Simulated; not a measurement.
# Te2OsSc6, r2SCAN: a self-consistent calculation at fixed positions

Program: an electronic-structure code (development build), plane waves with its own PAW datasets. The cell matches entry 4344168 of the Crystallography Open Database, at 1.038 times its volume per atom.

## Input

Lengths are in Å, energies in eV and positions fractional. Keys for the starting density, mixing and convergence are left out.

```yaml
crystal:
  lattice:
    - [7.722738, 0.0, 0.0]
    - [-3.861369, 6.688092, 0.0]
    - [0.0, 0.0, 3.912503]
  atoms:
    - { symbol: Te, position: [0.3333, 0.6667, 0.0] }
    - { symbol: Te, position: [0.6667, 0.3333, 0.0] }
    - { symbol: Os, position: [0.0, 0.0, 0.5] }
    - { symbol: Sc, position: [0.6126, 0.0, 0.5] }
    - { symbol: Sc, position: [0.3874, 0.3874, 0.5] }
    - { symbol: Sc, position: [0.0, 0.6126, 0.5] }
    - { symbol: Sc, position: [0.2386, 0.0, 0.0] }
    - { symbol: Sc, position: [0.7614, 0.7614, 0.0] }
    - { symbol: Sc, position: [0.0, 0.2386, 0.0] }
kpoints:
  mp_grid: { grid: [3, 3, 5], shift: [0.0, 0.0, 0.0] }
magnetization:
  spin_polarized: false
scf:
  occupations: { method: fermi_dirac }
  lower_state_search: "off"
hamiltonian:
  pseudopotentials: { kind: paw }
  xc: r2scan
basis:
  ecutwfc: 500
```

## Result

- Free energy: -38238.0816 eV per cell, -4248.6757 eV per atom (its zero depends on the PAW datasets)
- Energy extrapolated to zero smearing: -38237.9320 eV per cell
- Valence electrons: 114
- k-points at the start of the run: 12
- Spin: not polarised

Electrons near each atom are the smooth valence density's integral over a sphere (radii in Å: Te 1.40, Os 1.40, Sc 1.40). The spheres may overlap, only waves up to 11 Å⁻¹ are summed, and the values aren't ionic charges.

| Atom | Electrons |
|---|---|
| Te 1 | 14.28 |
| Te 2 | 14.28 |
| Os 3 | 14.97 |
| Sc 4 | 9.44 |
| Sc 5 | 9.44 |
| Sc 6 | 9.44 |
| Sc 7 | 9.64 |
| Sc 8 | 9.63 |
| Sc 9 | 9.64 |

Long-wave Fourier components of the smooth valence density, as its integral over the cell times exp(-iG·r), in electrons:

| h k l | d, Å | Re | Im |
|---|---|---|---|
| 0 1 0 | 6.688 | 6.26 | 0.00 |
| 1 0 0 | 6.688 | 6.26 | 0.00 |
| 1 -1 0 | 6.688 | 6.25 | 0.00 |
| 0 0 1 | 3.913 | 11.3 | 0.00 |
| 1 1 0 | 3.861 | 17.2 | 3.28 |
| 1 -2 0 | 3.861 | 17.2 | 3.28 |
| 2 -1 0 | 3.861 | 17.2 | -3.28 |
| 0 1 1 | 3.377 | -9.05 | 0.00 |
| 0 1 -1 | 3.377 | -9.05 | 0.00 |
| 1 0 1 | 3.377 | -9.05 | 0.00 |
| 1 0 -1 | 3.377 | -9.05 | 0.00 |
| 1 -1 1 | 3.377 | -9.07 | 0.00 |
| 1 -1 -1 | 3.377 | -9.07 | 0.00 |
| 0 2 0 | 3.344 | 1.93 | 0.00 |

This state isn't known to be the ground state.
